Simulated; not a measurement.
# MnBi2Te4, PBE: a self-consistent calculation at fixed positions

Program: an electronic-structure code (development build), plane waves with its own PAW datasets. The cell is strained, with displaced atoms. It was generated, and needn't be a real material.

## Input

Lengths are in Å, energies in eV and positions fractional. Keys for the starting density, mixing and convergence are left out.

```yaml
crystal:
  lattice:
    - [2.269434, 3.615504, 0.133338]
    - [-2.192757, 3.571235, 0.078735]
    - [0.146261, -2.010298, 14.101145]
  atoms:
    - { symbol: Mn, position: [0.028045, 0.920258, 0.012425] }
    - { symbol: Bi, position: [0.449312, 0.389266, 0.266957] }
    - { symbol: Bi, position: [0.531637, 0.599637, 0.73364] }
    - { symbol: Te, position: [0.130343, 0.163022, 0.401818] }
    - { symbol: Te, position: [0.868276, 0.848117, 0.594959] }
    - { symbol: Te, position: [0.29333, 0.299488, 0.880244] }
    - { symbol: Te, position: [0.67326, 0.705418, 0.111261] }
kpoints:
  mp_grid: { grid: [5, 5, 2], shift: [0.5, 0.0, 0.0] }
magnetization:
  spin_polarized: false
scf:
  occupations: { method: fermi_dirac }
  lower_state_search: "off"
hamiltonian:
  pseudopotentials: { kind: paw }
  xc: pbe
basis:
  ecutwfc: 420
```

## Result

- Free energy: -56610.0458 eV per cell, -8087.1494 eV per atom (its zero depends on the PAW datasets)
- Energy extrapolated to zero smearing: -56609.8740 eV per cell
- Valence electrons: 109
- k-points at the start of the run: 26
- Spin: not polarised

Electrons near each atom are the smooth valence density's integral over a sphere (radii in Å: Mn 1.40, Bi 1.40, Te 1.40). The spheres may overlap, only waves up to 11 Å⁻¹ are summed, and the values aren't ionic charges.

| Atom | Electrons |
|---|---|
| Mn 1 | 14.03 |
| Bi 2 | 12.69 |
| Bi 3 | 12.67 |
| Te 4 | 14.00 |
| Te 5 | 13.99 |
| Te 6 | 14.05 |
| Te 7 | 14.09 |

Long-wave Fourier components of the smooth valence density, as its integral over the cell times exp(-iG·r), in electrons:

| h k l | d, Å | Re | Im |
|---|---|---|---|
| 0 0 1 | 14.151 | 9.35 | -0.77 |
| 0 0 2 | 7.076 | 1.65 | -1.69 |
| 0 0 3 | 4.717 | 11.2 | -3.92 |
| 1 0 0 | 3.824 | -0.18 | -4.00 |
| 0 1 0 | 3.744 | 0.77 | 4.80 |
| 1 0 -1 | 3.729 | -4.40 | -2.28 |
| 0 1 -1 | 3.692 | 4.62 | 7.62 |
| 1 0 1 | 3.655 | -5.69 | -2.41 |
| 1 1 0 | 3.572 | 0.10 | 3.37 |
| 1 1 -1 | 3.559 | 7.18 | 2.11 |
| 0 1 1 | 3.551 | -10.2 | 4.94 |
| 0 0 4 | 3.538 | -9.35 | -6.54 |
| 0 1 -2 | 3.422 | -12.5 | 9.44 |
| 1 0 -2 | 3.422 | -2.50 | -0.11 |

This state isn't known to be the ground state.
